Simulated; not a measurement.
# NdO3VSr2Cd2, a composed functional: a self-consistent calculation at fixed positions

Program: an electronic-structure code (development build), plane waves with its own PAW datasets. The cell is a stack of two films. It was generated, and needn't be a real material.

## Input

Lengths are in Å, energies in eV and positions fractional. Keys for the starting density, mixing and convergence are left out.

```yaml
crystal:
  lattice:
    - [3.955811, 2.0e-05, 6.0e-06]
    - [2.0e-05, 3.955799, 1.0e-05]
    - [1.8e-05, 3.0e-05, 12.235969]
  atoms:
    - { symbol: Nd, position: [0.131307, 0.533913, 0.223581] }
    - { symbol: O, position: [0.566972, 0.493111, 0.078888] }
    - { symbol: O, position: [0.626762, 0.996427, 0.244992] }
    - { symbol: O, position: [0.090905, 0.004797, 0.079994] }
    - { symbol: V, position: [0.549016, 0.004468, 0.07688] }
    - { symbol: Sr, position: [0.064189, 0.80807, 0.55838] }
    - { symbol: Sr, position: [0.06857, 0.812495, 0.911274] }
    - { symbol: Cd, position: [0.570379, 0.290109, 0.406519] }
    - { symbol: Cd, position: [0.552049, 0.340039, 0.729797] }
kpoints:
  mp_grid: { grid: [5, 5, 2], shift: [0.0, 0.0, 0.5] }
magnetization:
  spin_polarized: false
scf:
  occupations: { method: fermi_dirac }
  lower_state_search: "off"
hamiltonian:
  pseudopotentials: { kind: paw }
  xc:
    exchange: { pbe: { weight: 1.0, kappa: 1.027, mu: 0.2623 } }
    correlation: lyp
basis:
  ecutwfc: 420
```

## Result

- Free energy: -35749.5593 eV per cell, -3972.1733 eV per atom (its zero depends on the PAW datasets)
- Energy extrapolated to zero smearing: -35749.2493 eV per cell
- Valence electrons: 105
- k-points at the start of the run: 25
- Spin: not polarised

Electrons near each atom are the smooth valence density's integral over a sphere (radii in Å: Nd 1.40, O 0.95, V 1.40, Sr 1.40, Cd 1.40). The spheres may overlap, only waves up to 11 Å⁻¹ are summed, and the values aren't ionic charges.

| Atom | Electrons |
|---|---|
| Nd 1 | 11.50 |
| O 2 | 5.71 |
| O 3 | 5.61 |
| O 4 | 5.81 |
| V 5 | 13.01 |
| Sr 6 | 8.06 |
| Sr 7 | 8.21 |
| Cd 8 | 18.85 |
| Cd 9 | 18.74 |

Long-wave Fourier components of the smooth valence density, as its integral over the cell times exp(-iG·r), in electrons:

| h k l | d, Å | Re | Im |
|---|---|---|---|
| 0 0 1 | 12.236 | 4.42 | -13.6 |
| 0 0 2 | 6.118 | -4.79 | -8.98 |
| 0 0 3 | 4.079 | 2.69 | -25.9 |
| 1 0 0 | 3.956 | -25.5 | 6.46 |
| 0 1 0 | 3.956 | -1.44 | -15.9 |
| 1 0 1 | 3.764 | 4.68 | -4.64 |
| 1 0 -1 | 3.764 | 5.89 | -5.19 |
| 0 1 1 | 3.764 | 13.0 | 7.79 |
| 0 1 -1 | 3.764 | 10.2 | 18.9 |
| 1 0 2 | 3.322 | 3.41 | -3.30 |
| 0 1 2 | 3.322 | 24.1 | 3.97 |
| 1 0 -2 | 3.322 | 11.1 | 0.14 |
| 0 1 -2 | 3.322 | 6.70 | 16.2 |
| 0 0 4 | 3.059 | 3.11 | 4.15 |

This state isn't known to be the ground state.
